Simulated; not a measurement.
# Mo2P3Er2, PBE: a self-consistent calculation at fixed positions

Program: an electronic-structure code (development build), plane waves with its own PAW datasets. The cell is a known structure type with other elements put in, then strained and with its atoms displaced. It was generated, and needn't be a real material.

## Input

Lengths are in Å, energies in eV and positions fractional. Keys for the starting density, mixing and convergence are left out.

```yaml
crystal:
  lattice:
    - [0.047758, 3.74325, -0.007696]
    - [6.429393, -1.788205, 0.10524]
    - [2.192247, 0.041748, -5.733955]
  atoms:
    - { symbol: Mo, position: [0.188273, 0.307088, 0.681607] }
    - { symbol: Mo, position: [0.836316, 0.708561, 0.315697] }
    - { symbol: P, position: [0.006781, 0.000202, 0.988752] }
    - { symbol: Er, position: [0.392955, 0.779159, 0.815766] }
    - { symbol: Er, position: [0.608429, 0.222792, 0.164407] }
    - { symbol: P, position: [0.752633, 0.500813, 0.733938] }
    - { symbol: P, position: [0.222369, 0.49205, 0.248789] }
kpoints:
  mp_grid: { grid: [5, 3, 3], shift: [0.0, 0.5, 0.5] }
magnetization:
  spin_polarized: false
scf:
  occupations: { method: fermi_dirac }
  lower_state_search: "off"
hamiltonian:
  pseudopotentials: { kind: paw }
  xc: pbe
basis:
  ecutwfc: 420
```

## Result

- Free energy: -36356.2385 eV per cell, -5193.7484 eV per atom (its zero depends on the PAW datasets)
- Energy extrapolated to zero smearing: -36355.6829 eV per cell
- Valence electrons: 87
- k-points at the start of the run: 23
- Spin: not polarised

Electrons near each atom are the smooth valence density's integral over a sphere (radii in Å: Mo 1.40, P 1.39, Er 1.40). The spheres may overlap, only waves up to 11 Å⁻¹ are summed, and the values aren't ionic charges.

| Atom | Electrons |
|---|---|
| Mo 1 | 12.92 |
| Mo 2 | 12.76 |
| P 3 | 5.21 |
| Er 4 | 20.10 |
| Er 5 | 20.11 |
| P 6 | 5.14 |
| P 7 | 4.91 |

Long-wave Fourier components of the smooth valence density, as its integral over the cell times exp(-iG·r), in electrons:

| h k l | d, Å | Re | Im |
|---|---|---|---|
| 0 1 0 | 6.063 | -4.36 | 0.13 |
| 0 0 1 | 5.768 | 11.5 | 1.27 |
| 0 1 1 | 5.151 | -3.55 | -2.33 |
| 0 1 -1 | 3.607 | 20.1 | -1.51 |
| 1 0 0 | 3.599 | -14.0 | -0.62 |
| 1 -1 0 | 3.553 | -9.07 | -0.54 |
| 1 0 1 | 3.210 | 14.4 | -0.88 |
| 0 2 1 | 3.167 | -23.3 | -0.69 |
| 1 -1 -1 | 3.164 | 10.8 | -0.90 |
| 0 1 2 | 3.039 | -28.6 | -2.11 |
| 0 2 0 | 3.031 | -34.5 | 1.76 |
| 1 0 -1 | 2.917 | -35.9 | 2.94 |
| 1 -1 1 | 2.904 | -35.3 | -0.97 |
| 0 0 2 | 2.884 | -27.8 | -2.35 |

This state isn't known to be the ground state.
